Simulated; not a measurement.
# GaAuSn3, PBE with spin-orbit coupling: a self-consistent calculation at fixed positions

Program: an electronic-structure code (development build), plane waves with its own PAW datasets. The cell is a known structure type with other elements put in, at an estimated volume. It was generated, and needn't be a real material.

## Input

Lengths are in Å, energies in eV and positions fractional. Keys for the starting density, mixing and convergence are left out.

```yaml
crystal:
  lattice:
    - [0.0, 4.741269, 0.0]
    - [4.741269, 0.0, 0.0]
    - [2.370634, 2.370634, -5.270622]
  atoms:
    - { symbol: Ga, position: [0.0, 0.0, 0.0] }
    - { symbol: Au, position: [0.35808, 0.35808, 0.28384] }
    - { symbol: Sn, position: [0.60039, 0.60039, 0.79922] }
    - { symbol: Sn, position: [0.24971, 0.74971, 0.50058] }
    - { symbol: Sn, position: [0.74971, 0.24971, 0.50058] }
kpoints:
  mp_grid: { grid: [4, 4, 4], shift: [0.0, 0.0, 0.5] }
magnetization:
  noncollinear: true
  spin_orbit: true
scf:
  occupations: { method: fermi_dirac, width: 0.0147 }
hamiltonian:
  pseudopotentials: { kind: paw_fr }
  xc: pbe
basis:
  ecutwfc: 420
```

## Result

- Free energy: -35047.9921 eV per cell, -7009.5984 eV per atom (its zero depends on the PAW datasets)
- Energy extrapolated to zero smearing: -35047.9906 eV per cell
- Valence electrons: 74
- k-points at the start of the run: 64 (the crystal's symmetry wasn't imposed)
- Spin: spinor wavefunctions, with every site's spin moment under 0.01 μB

Electrons near each atom are the smooth valence density's integral over a sphere (radii in Å: Ga 1.40, Au 1.40, Sn 1.40). The spheres may overlap, only waves up to 11 Å⁻¹ are summed, and the values aren't ionic charges.

| Atom | Electrons |
|---|---|
| Ga 1 | 11.54 |
| Au 2 | 18.17 |
| Sn 3 | 12.42 |
| Sn 4 | 12.39 |
| Sn 5 | 12.39 |

Long-wave Fourier components of the smooth valence density, as its integral over the cell times exp(-iG·r), in electrons:

| h k l | d, Å | Re | Im |
|---|---|---|---|
| 0 0 1 | 5.271 | -11.4 | -4.75 |
| 0 1 0 | 4.324 | -7.21 | -5.42 |
| 1 0 0 | 4.324 | -7.21 | -5.42 |
| 0 1 1 | 4.324 | -7.21 | 5.42 |
| 1 0 1 | 4.324 | -7.21 | 5.42 |
| 1 -1 0 | 3.353 | 13.4 | 0.00 |
| 1 1 1 | 3.353 | 13.4 | 0.00 |
| 1 1 0 | 2.829 | 24.1 | 3.49 |
| 1 -1 1 | 2.829 | 24.1 | -3.49 |
| 1 -1 -1 | 2.829 | 24.1 | 3.49 |
| 1 1 2 | 2.829 | 24.1 | -3.49 |
| 0 1 -1 | 2.823 | 21.0 | 2.35 |
| 1 0 -1 | 2.823 | 21.0 | 2.35 |
| 0 1 2 | 2.823 | 21.0 | -2.35 |

This state isn't known to be the ground state.
